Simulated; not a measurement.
# Fe2B8, a composed functional: a self-consistent calculation at fixed positions

Program: an electronic-structure code (development build), plane waves with its own PAW datasets. The cell is strained, with displaced atoms. It was generated, and needn't be a real material.

## Input

Lengths are in Å, energies in eV and positions fractional. Keys for the starting density, mixing and convergence are left out.

```yaml
crystal:
  lattice:
    - [4.52237, -0.069232, 0.014587]
    - [-0.080111, 5.246205, 0.031342]
    - [0.009555, 0.017742, 3.032358]
  atoms:
    - { symbol: Fe, position: [0.002891, 0.992624, 0.006164] }
    - { symbol: Fe, position: [0.504115, 0.499482, 0.504931] }
    - { symbol: B, position: [0.250597, 0.309973, 0.004499] }
    - { symbol: B, position: [0.745133, 0.687055, 0.996236] }
    - { symbol: B, position: [0.743936, 0.192094, 0.505002] }
    - { symbol: B, position: [0.259752, 0.810688, 0.495453] }
    - { symbol: B, position: [0.332936, 0.121018, 0.502347] }
    - { symbol: B, position: [0.651348, 0.87206, 0.51746] }
    - { symbol: B, position: [0.842213, 0.376484, 0.983347] }
    - { symbol: B, position: [0.169816, 0.636688, 0.983631] }
kpoints:
  mp_grid: { grid: [2, 2, 4], shift: [0, 0, 0] }
magnetization:
  spin_polarized: false
scf:
  occupations: { method: fermi_dirac }
hamiltonian:
  pseudopotentials: { kind: paw }
  xc:
    exchange: pbe
    correlation: pbe
    exx: [{ coeff: 0.362, omega: 0.532 }, { coeff: 0.053 }]
basis:
  ecutwfc: 420
```

## Result

The hybrid ran on the mesh above. Its free energy and density were then corrected to a 4×4×6 mesh, by adding the change that a PBE run showed between the two meshes.

- Free energy: -10204.0911 eV per cell, -1020.4091 eV per atom (its zero depends on the PAW datasets)
- Valence electrons: 56
- k-points at the start of the run: 12
- Spin: not polarised

Electrons near each atom are the smooth valence density's integral over a sphere (radii in Å: Fe 1.40, B 1.15). The spheres may overlap, only waves up to 11 Å⁻¹ are summed, and the values aren't ionic charges.

| Atom | Electrons |
|---|---|
| Fe 1 | 17.14 |
| Fe 2 | 17.24 |
| B 3 | 3.36 |
| B 4 | 3.45 |
| B 5 | 3.38 |
| B 6 | 3.57 |
| B 7 | 3.45 |
| B 8 | 3.46 |
| B 9 | 3.37 |
| B 10 | 3.39 |

Long-wave Fourier components of the smooth valence density, as its integral over the cell times exp(-iG·r), in electrons:

| h k l | d, Å | Re | Im |
|---|---|---|---|
| 0 1 0 | 5.244 | 0.05 | 0.80 |
| 1 0 0 | 4.521 | -0.38 | -0.09 |
| 1 -1 0 | 3.477 | 22.2 | -1.16 |
| 1 1 0 | 3.373 | 22.2 | -0.38 |
| 0 0 1 | 3.032 | -0.05 | 0.40 |
| 0 1 1 | 2.639 | 16.4 | -0.28 |
| 0 2 0 | 2.622 | 17.9 | 1.10 |
| 0 1 -1 | 2.611 | 16.5 | 1.34 |
| 1 0 1 | 2.526 | 22.6 | -1.09 |
| 1 0 -1 | 2.510 | 22.9 | 0.28 |
| 1 -2 0 | 2.299 | 0.52 | -0.68 |
| 1 -1 -1 | 2.288 | 1.21 | -0.14 |
| 1 -1 1 | 2.282 | 1.01 | -0.58 |
| 1 1 1 | 2.269 | -0.91 | 0.46 |

This state isn't known to be the ground state.
